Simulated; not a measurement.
# B2Co3Y, r2SCAN: a self-consistent calculation at fixed positions

Program: an electronic-structure code (development build), plane waves with its own PAW datasets. The cell is strained, with displaced atoms. It was generated, and needn't be a real material.

## Input

Lengths are in Å, energies in eV and positions fractional. Keys for the starting density, mixing and convergence are left out.

```yaml
crystal:
  lattice:
    - [2.443248, 4.445558, 0.123225]
    - [-2.680587, 4.582586, 0.151264]
    - [-0.016892, 0.095477, 3.037724]
  atoms:
    - { symbol: B, position: [0.310822, 0.319197, 0.993183] }
    - { symbol: B, position: [0.635883, 0.685981, 0.967737] }
    - { symbol: Co, position: [0.469829, 0.511892, 0.505965] }
    - { symbol: Co, position: [0.466057, 0.03217, 0.505718] }
    - { symbol: Co, position: [0.999706, 0.506385, 0.496477] }
    - { symbol: "Y", position: [0.982175, 0.990733, 0.019296] }
kpoints:
  mp_grid: { grid: [4, 4, 6], shift: [0.5, 0.0, 0.5] }
magnetization:
  spin_polarized: false
scf:
  occupations: { method: fermi_dirac }
  lower_state_search: "off"
hamiltonian:
  pseudopotentials: { kind: paw }
  xc: r2scan
basis:
  ecutwfc: 500
```

## Result

- Free energy: -19569.0527 eV per cell, -3261.5088 eV per atom (its zero depends on the PAW datasets)
- Energy extrapolated to zero smearing: -19568.9980 eV per cell
- Valence electrons: 68
- k-points at the start of the run: 48
- Spin: not polarised

Electrons near each atom are the smooth valence density's integral over a sphere (radii in Å: B 1.15, Co 1.39, Y 1.40). The spheres may overlap, only waves up to 11 Å⁻¹ are summed, and the values aren't ionic charges.

| Atom | Electrons |
|---|---|
| B 1 | 3.04 |
| B 2 | 2.79 |
| Co 3 | 17.07 |
| Co 4 | 17.30 |
| Co 5 | 17.23 |
| Y 6 | 8.98 |

Long-wave Fourier components of the smooth valence density, as its integral over the cell times exp(-iG·r), in electrons:

| h k l | d, Å | Re | Im |
|---|---|---|---|
| 0 1 0 | 4.554 | -9.16 | -0.81 |
| 1 1 0 | 4.503 | -9.75 | 3.03 |
| 1 0 0 | 4.353 | -8.78 | -5.38 |
| 0 0 1 | 3.033 | -30.1 | 0.39 |
| 1 2 0 | 2.651 | -5.24 | 2.21 |
| 1 1 1 | 2.591 | 15.0 | -1.46 |
| 0 1 1 | 2.571 | 15.1 | 0.82 |
| 1 -1 0 | 2.559 | -4.83 | -1.56 |
| 2 1 0 | 2.532 | -5.41 | 1.33 |
| 1 0 1 | 2.515 | 14.1 | 3.07 |
| 0 1 -1 | 2.481 | 14.8 | 1.55 |
| 1 0 -1 | 2.463 | 13.7 | 6.45 |
| 1 1 -1 | 2.447 | 14.0 | -0.71 |
| 0 2 0 | 2.277 | 33.3 | -6.16 |

This state isn't known to be the ground state.
